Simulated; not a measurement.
# ZrTa, r2SCAN: a self-consistent calculation at fixed positions

Program: an electronic-structure code (development build), plane waves with its own PAW datasets. The cell is a known structure type with other elements put in, at an estimated volume. It was generated, and needn't be a real material.

## Input

Lengths are in Å, energies in eV and positions fractional. Keys for the starting density, mixing and convergence are left out.

```yaml
crystal:
  lattice:
    - [0.0, 2.625529, 2.625529]
    - [2.625529, 0.0, 2.625529]
    - [2.625529, 2.625529, 0.0]
  atoms:
    - { symbol: Zr, position: [0.0, 0.0, 0.0] }
    - { symbol: Ta, position: [0.5, 0.5, 0.5] }
kpoints:
  mp_grid: { grid: [6, 6, 6], shift: [0.0, 0.0, 0.0] }
magnetization:
  spin_polarized: false
scf:
  occupations: { method: fermi_dirac, width: 0.0141 }
  lower_state_search: "off"
hamiltonian:
  pseudopotentials: { kind: paw }
  xc: r2scan
basis:
  ecutwfc: 500
```

## Result

- Free energy: -14136.1963 eV per cell, -7068.0981 eV per atom (its zero depends on the PAW datasets)
- Energy extrapolated to zero smearing: -14136.1953 eV per cell
- Valence electrons: 25
- k-points at the start of the run: 16
- Spin: not polarised

Electrons near each atom are the smooth valence density's integral over a sphere (radii in Å: Zr 1.40, Ta 1.40). The spheres may overlap, only waves up to 11 Å⁻¹ are summed, and the values aren't ionic charges.

| Atom | Electrons |
|---|---|
| Zr 1 | 10.78 |
| Ta 2 | 11.67 |

Long-wave Fourier components of the smooth valence density, as its integral over the cell times exp(-iG·r), in electrons:

| h k l | d, Å | Re | Im |
|---|---|---|---|
| 0 0 1 | 3.032 | -0.61 | 0.00 |
| 0 1 0 | 3.032 | -0.61 | 0.00 |
| 1 0 0 | 3.032 | -0.61 | 0.00 |
| 1 1 1 | 3.032 | -0.61 | 0.00 |
| 0 1 1 | 2.626 | 10.6 | 0.00 |
| 1 0 1 | 2.626 | 10.6 | 0.00 |
| 1 1 0 | 2.626 | 10.6 | 0.00 |
| 0 1 -1 | 1.857 | 5.62 | 0.00 |
| 1 0 -1 | 1.857 | 5.62 | 0.00 |
| 1 1 2 | 1.857 | 5.62 | 0.00 |
| 1 2 1 | 1.857 | 5.62 | 0.00 |
| 1 -1 0 | 1.857 | 5.62 | 0.00 |
| 2 1 1 | 1.857 | 5.62 | 0.00 |
| 0 1 2 | 1.583 | -0.19 | 0.00 |

This state isn't known to be the ground state.
